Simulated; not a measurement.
# Cu2CaS2, a composed functional: a self-consistent calculation at fixed positions

Program: an electronic-structure code (development build), plane waves with its own PAW datasets. The cell is strained, with displaced atoms. It was generated, and needn't be a real material.

## Input

Lengths are in Å, energies in eV and positions fractional. Keys for the starting density, mixing and convergence are left out.

```yaml
crystal:
  lattice:
    - [1.996357, 3.462349, 0.039161]
    - [-2.012092, 3.471433, 0.029749]
    - [0.015582, 0.065868, 6.541691]
  atoms:
    - { symbol: Cu, position: [0.325996, 0.359278, 0.369383], spin: 1.0 }
    - { symbol: Cu, position: [0.693223, 0.663786, 0.617003], spin: 1.0 }
    - { symbol: Ca, position: [0.00631, 0.998087, 0.003913] }
    - { symbol: S, position: [0.282545, 0.387924, 0.71899] }
    - { symbol: S, position: [0.760656, 0.593076, 0.236206] }
kpoints:
  mp_grid: { grid: [3, 3, 2], shift: [0, 0, 0] }
magnetization:
  spin_polarized: true
scf:
  occupations: { method: cold, width: 0.0571 }
hamiltonian:
  pseudopotentials: { kind: paw }
  xc: { preset: r2scan0, exx: 0.262 }
basis:
  ecutwfc: 500
```

## Result

The hybrid ran on the mesh above. Its free energy and density were then corrected to a 5×5×3 mesh, by adding the change that an r2SCAN run showed between the two meshes.

- Free energy: -16896.0245 eV per cell, -3379.2049 eV per atom (its zero depends on the PAW datasets)
- Valence electrons: 60
- k-points at the start of the run: 10
- Spin: collinear, with every site's spin moment under 0.01 μB

Electrons near each atom are the smooth valence density's integral over a sphere (radii in Å: Cu 1.40, Ca 1.40, S 1.32). The spheres may overlap, only waves up to 11 Å⁻¹ are summed, and the values aren't ionic charges.

| Atom | Electrons |
|---|---|
| Cu 1 | 18.69 |
| Cu 2 | 18.61 |
| Ca 3 | 8.43 |
| S 4 | 5.55 |
| S 5 | 5.57 |

Long-wave Fourier components of the smooth valence density, as its integral over the cell times exp(-iG·r), in electrons:

| h k l | d, Å | Re | Im |
|---|---|---|---|
| 0 0 1 | 6.541 | -17.5 | -1.36 |
| 0 1 0 | 3.477 | -16.9 | 1.06 |
| 1 1 0 | 3.466 | -13.2 | 2.19 |
| 1 0 0 | 3.463 | -6.66 | 0.60 |
| 0 0 2 | 3.270 | 0.54 | -1.98 |
| 1 1 1 | 3.088 | 29.8 | -3.18 |
| 1 0 1 | 3.079 | 0.79 | -0.15 |
| 0 1 1 | 3.078 | 4.29 | 0.79 |
| 0 1 -1 | 3.063 | 31.4 | -2.88 |
| 1 0 -1 | 3.043 | 27.7 | -1.39 |
| 1 1 -1 | 3.038 | 3.35 | 0.17 |
| 1 1 2 | 2.403 | -16.1 | 1.15 |
| 1 0 2 | 2.395 | 28.2 | 0.15 |
| 0 1 2 | 2.389 | 27.7 | 0.89 |

This state isn't known to be the ground state.
